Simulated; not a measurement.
# Tb4Tl2, PBE +U: a self-consistent calculation at fixed positions

Program: an electronic-structure code (development build), plane waves with its own PAW datasets. The cell matches entry 1540876 of the Crystallography Open Database, at 1.007 times its volume per atom.

## Input

Lengths are in Å, energies in eV and positions fractional. Keys for the starting density, mixing and convergence are left out.

```yaml
crystal:
  lattice:
    - [5.37370586, 0.0, 0.0]
    - [-2.68685293, 4.65376758, 0.0]
    - [0.0, 0.0, 6.67754609]
  atoms:
    - { symbol: Tb, position: [0.3333, 0.6667, 0.75], spin: 6.0 }
    - { symbol: Tb, position: [0.6666, 0.3333, 0.25], spin: 6.0 }
    - { symbol: Tl, position: [0.3333, 0.6667, 0.25], spin: 0.0 }
    - { symbol: Tl, position: [0.6666, 0.3333, 0.75], spin: 0.0 }
    - { symbol: Tb, position: [0.0, 0.0, 0.0], spin: 6.0 }
    - { symbol: Tb, position: [0.0, 0.0, 0.5], spin: 6.0 }
kpoints:
  mp_grid: { grid: [4, 4, 3], shift: [0.0, 0.0, 0.5] }
magnetization:
  spin_polarized: true
scf:
  occupations: { method: fermi_dirac }
hamiltonian:
  pseudopotentials: { kind: paw }
  xc: pbe
  hubbard: { projectors: atomic, sites: [{ species: Tb, l: f, u_eff: 5.43 }] }
basis:
  ecutwfc: 420
```

## Result

- Free energy: -62663.6259 eV per cell, -10443.9376 eV per atom (its zero depends on the PAW datasets)
- Energy extrapolated to zero smearing: -62663.5296 eV per cell
- Valence electrons: 102
- k-points at the start of the run: 26 (the crystal's symmetry wasn't imposed)
- Spin: collinear
- Total spin moment of the cell: about 26.2 μB

Electrons near each atom are the smooth valence density's integral over a sphere (radii in Å: Tb 1.40, Tl 1.40). The spheres may overlap, only waves up to 11 Å⁻¹ are summed, and the values aren't ionic charges. The spin moments are the program's own, from other spheres that don't overlap.

| Atom | Electrons | Spin moment, μB |
|---|---|---|
| Tb 1 | 16.72 | 6.24 |
| Tb 2 | 16.72 | 6.24 |
| Tl 3 | 11.45 | -0.04 |
| Tl 4 | 11.45 | -0.04 |
| Tb 5 | 16.71 | 6.41 |
| Tb 6 | 16.71 | 6.41 |

Long-wave Fourier components of the smooth valence density, as its integral over the cell times exp(-iG·r), in electrons:

| h k l | d, Å | Re | Im |
|---|---|---|---|
| 0 1 0 | 4.654 | 5.05 | 0.00 |
| 1 0 0 | 4.654 | 5.04 | -0.01 |
| 1 -1 0 | 4.654 | 5.04 | -0.01 |
| 0 1 1 | 3.818 | -8.29 | 0.00 |
| 0 1 -1 | 3.818 | 8.29 | 0.00 |
| 1 0 1 | 3.818 | 8.29 | 0.00 |
| 1 0 -1 | 3.818 | -8.29 | 0.00 |
| 1 -1 1 | 3.818 | -8.29 | 0.00 |
| 1 -1 -1 | 3.818 | 8.29 | 0.00 |
| 0 0 2 | 3.339 | -15.5 | 0.00 |
| 0 1 2 | 2.713 | 37.6 | 0.00 |
| 0 1 -2 | 2.713 | 37.6 | 0.00 |
| 1 0 2 | 2.713 | 37.6 | 0.01 |
| 1 0 -2 | 2.713 | 37.6 | 0.00 |

This state isn't known to be the ground state. An open f shell has many self-consistent states, and a run often ends in a higher one.
